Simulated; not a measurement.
# Zn2O2LaP2, BLYP: a self-consistent calculation at fixed positions

Program: an electronic-structure code (development build), plane waves with its own PAW datasets. The cell is a known structure type with other elements put in, then strained and with its atoms displaced. It was generated, and needn't be a real material.

## Input

Lengths are in Å, energies in eV and positions fractional. Keys for the starting density, mixing and convergence are left out.

```yaml
crystal:
  lattice:
    - [2.662238, 4.473391, -0.00998]
    - [-2.610724, 4.44365, 0.01412]
    - [-0.035685, 0.003539, 7.709887]
  atoms:
    - { symbol: Zn, position: [0.687924, 0.630827, 0.689892] }
    - { symbol: Zn, position: [0.297776, 0.337996, 0.312442] }
    - { symbol: O, position: [0.661829, 0.675435, 0.458324] }
    - { symbol: O, position: [0.362726, 0.28778, 0.522373] }
    - { symbol: La, position: [0.013875, 0.995482, 0.000983] }
    - { symbol: P, position: [0.660402, 0.70216, 0.244237] }
    - { symbol: P, position: [0.345967, 0.328961, 0.775357] }
kpoints:
  mp_grid: { grid: [4, 4, 3], shift: [0.5, 0.0, 0.5] }
magnetization:
  spin_polarized: false
scf:
  occupations: { method: fermi_dirac }
  lower_state_search: "off"
hamiltonian:
  pseudopotentials: { kind: paw }
  xc: blyp
basis:
  ecutwfc: 420
```

## Result

- Free energy: -15582.3926 eV per cell, -2226.0561 eV per atom (its zero depends on the PAW datasets)
- Energy extrapolated to zero smearing: -15582.3359 eV per cell
- Valence electrons: 57
- k-points at the start of the run: 24
- Spin: not polarised

Electrons near each atom are the smooth valence density's integral over a sphere (radii in Å: Zn 1.40, O 0.95, La 1.40, P 1.39). The spheres may overlap, only waves up to 11 Å⁻¹ are summed, and the values aren't ionic charges.

| Atom | Electrons |
|---|---|
| Zn 1 | 11.32 |
| Zn 2 | 11.86 |
| O 3 | 5.79 |
| O 4 | 5.70 |
| La 5 | 8.04 |
| P 6 | 4.92 |
| P 7 | 4.21 |

Long-wave Fourier components of the smooth valence density, as its integral over the cell times exp(-iG·r), in electrons:

| h k l | d, Å | Re | Im |
|---|---|---|---|
| 0 0 1 | 7.710 | -9.93 | -0.73 |
| 1 0 0 | 4.561 | -10.0 | -0.37 |
| 0 1 0 | 4.516 | -11.6 | -1.22 |
| 1 1 0 | 4.458 | -13.6 | -1.67 |
| 1 0 -1 | 3.939 | 24.1 | -0.24 |
| 1 0 1 | 3.913 | 3.10 | -1.52 |
| 0 1 1 | 3.911 | 5.86 | -0.54 |
| 0 1 -1 | 3.882 | 20.1 | 2.43 |
| 1 1 1 | 3.861 | 23.1 | 3.33 |
| 1 1 -1 | 3.858 | 5.97 | -2.34 |
| 0 0 2 | 3.855 | -3.78 | 1.87 |
| 1 0 -2 | 2.955 | -3.72 | -0.20 |
| 0 1 2 | 2.944 | 16.4 | -0.49 |
| 1 0 2 | 2.933 | 13.5 | -0.63 |

This state isn't known to be the ground state.
